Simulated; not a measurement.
# GeS4SrLi2, PBE: a self-consistent calculation at fixed positions

Program: an electronic-structure code (development build), plane waves with its own PAW datasets. The cell matches entry 1550651 of the Crystallography Open Database, at 1.024 times its volume per atom.

## Input

Lengths are in Å, energies in eV and positions fractional. Keys for the starting density, mixing and convergence are left out.

```yaml
crystal:
  lattice:
    - [-3.29644, 3.29644, 3.905642]
    - [3.29644, -3.29644, 3.905642]
    - [3.29644, 3.29644, -3.905642]
  atoms:
    - { symbol: Ge, position: [0.5, 0.5, 0.0] }
    - { symbol: S, position: [0.14205, 0.53335, 0.0] }
    - { symbol: S, position: [0.46665, 0.46665, 0.6087] }
    - { symbol: S, position: [0.53335, 0.14205, 0.0] }
    - { symbol: S, position: [0.85795, 0.85795, 0.3913] }
    - { symbol: Sr, position: [0.0, 0.0, 0.0] }
    - { symbol: Li, position: [0.75, 0.25, 0.5] }
    - { symbol: Li, position: [0.25, 0.75, 0.5] }
kpoints:
  mp_grid: { grid: [4, 4, 4], shift: [0.0, 0.0, 0.0] }
magnetization:
  spin_polarized: false
scf:
  occupations: { method: fermi_dirac }
  lower_state_search: "off"
hamiltonian:
  pseudopotentials: { kind: paw }
  xc: pbe
basis:
  ecutwfc: 420
```

## Result

- Free energy: -11866.8907 eV per cell, -1483.3613 eV per atom (its zero depends on the PAW datasets)
- Energy extrapolated to zero smearing: -11866.8907 eV per cell
- Valence electrons: 54
- k-points at the start of the run: 13
- Spin: not polarised

Electrons near each atom are the smooth valence density's integral over a sphere (radii in Å: Ge 1.40, S 1.32, Sr 1.40, Li 1.40). The spheres may overlap, only waves up to 11 Å⁻¹ are summed, and the values aren't ionic charges.

| Atom | Electrons |
|---|---|
| Ge 1 | 13.41 |
| S 2 | 5.40 |
| S 3 | 5.40 |
| S 4 | 5.40 |
| S 5 | 5.40 |
| Sr 6 | 7.98 |
| Li 7 | 2.80 |
| Li 8 | 2.80 |

Long-wave Fourier components of the smooth valence density, as its integral over the cell times exp(-iG·r), in electrons:

| h k l | d, Å | Re | Im |
|---|---|---|---|
| 0 1 0 | 5.038 | -7.92 | 0.00 |
| 0 1 -1 | 5.038 | -7.92 | 0.00 |
| 1 0 0 | 5.038 | -7.92 | 0.00 |
| 1 0 -1 | 5.038 | -7.92 | 0.00 |
| 0 0 1 | 4.662 | 15.7 | 0.00 |
| 1 -1 0 | 4.662 | 15.7 | 0.00 |
| 1 1 -1 | 3.906 | 5.71 | 0.00 |
| 1 -1 1 | 3.296 | 9.40 | 0.00 |
| 1 -1 -1 | 3.296 | 9.40 | 0.00 |
| 1 1 0 | 2.994 | 17.3 | 8.49 |
| 0 2 -1 | 2.994 | 17.3 | -8.49 |
| 1 1 -2 | 2.994 | 17.3 | 8.49 |
| 2 0 -1 | 2.994 | 17.3 | -8.49 |
| 0 1 1 | 2.759 | -3.69 | -4.72 |

This state isn't known to be the ground state.
